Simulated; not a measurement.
# HoTa, LDA +U: a self-consistent calculation at fixed positions

Program: an electronic-structure code (development build), plane waves with its own PAW datasets. The cell is a known structure type with other elements put in, then strained and with its atoms displaced. It was generated, and needn't be a real material.

## Input

Lengths are in Å, energies in eV and positions fractional. Keys for the starting density, mixing and convergence are left out.

```yaml
crystal:
  lattice:
    - [3.77958, 0.004245, 0.008527]
    - [0.004245, 3.780112, 0.000539]
    - [0.008527, 0.000539, 3.769262]
  atoms:
    - { symbol: Ho, position: [0.987171, 0.012972, 0.020867] }
    - { symbol: Ta, position: [0.518218, 0.502315, 0.465744] }
kpoints:
  mp_grid: { grid: [5, 5, 5], shift: [0.5, 0.0, 0.5] }
magnetization:
  spin_polarized: false
scf:
  occupations: { method: fermi_dirac }
hamiltonian:
  pseudopotentials: { kind: paw }
  xc: lda
  hubbard:
    projectors: all-electron-ortho-atomic
    sites: [{ species: Ta, l: d, u_eff: 2.27 }]
basis:
  ecutwfc: 420
```

## Result

- Free energy: -20775.6485 eV per cell, -10387.8242 eV per atom (its zero depends on the PAW datasets)
- Energy extrapolated to zero smearing: -20775.3305 eV per cell
- Valence electrons: 34
- k-points at the start of the run: 63
- Spin: not polarised

Electrons near each atom are the smooth valence density's integral over a sphere (radii in Å: Ho 1.40, Ta 1.40). The spheres may overlap, only waves up to 11 Å⁻¹ are summed, and the values aren't ionic charges.

| Atom | Electrons |
|---|---|
| Ho 1 | 19.03 |
| Ta 2 | 10.86 |

Eigenvalues of the Hubbard occupation matrices (for one spin):

- Ta 2 5d: 0.33 0.35 0.38 0.39 0.40

Long-wave Fourier components of the smooth valence density, as its integral over the cell times exp(-iG·r), in electrons:

| h k l | d, Å | Re | Im |
|---|---|---|---|
| 0 1 0 | 3.780 | 7.34 | -1.16 |
| 1 0 0 | 3.780 | 7.40 | 2.21 |
| 0 0 1 | 3.769 | 7.44 | -3.82 |
| 1 1 0 | 2.676 | 18.0 | -0.73 |
| 1 0 1 | 2.675 | 18.0 | -0.07 |
| 1 -1 0 | 2.670 | 17.8 | 1.46 |
| 0 1 1 | 2.670 | 17.6 | -1.52 |
| 0 1 -1 | 2.669 | 17.8 | -0.65 |
| 1 0 -1 | 2.663 | 17.4 | 0.82 |
| 1 1 1 | 2.185 | 6.25 | -1.71 |
| 1 -1 1 | 2.182 | 6.34 | -0.14 |
| 1 1 -1 | 2.178 | 6.47 | 2.69 |
| 1 -1 -1 | 2.175 | 6.09 | 4.22 |
| 0 2 0 | 1.890 | 11.8 | -1.52 |

This state isn't known to be the ground state.
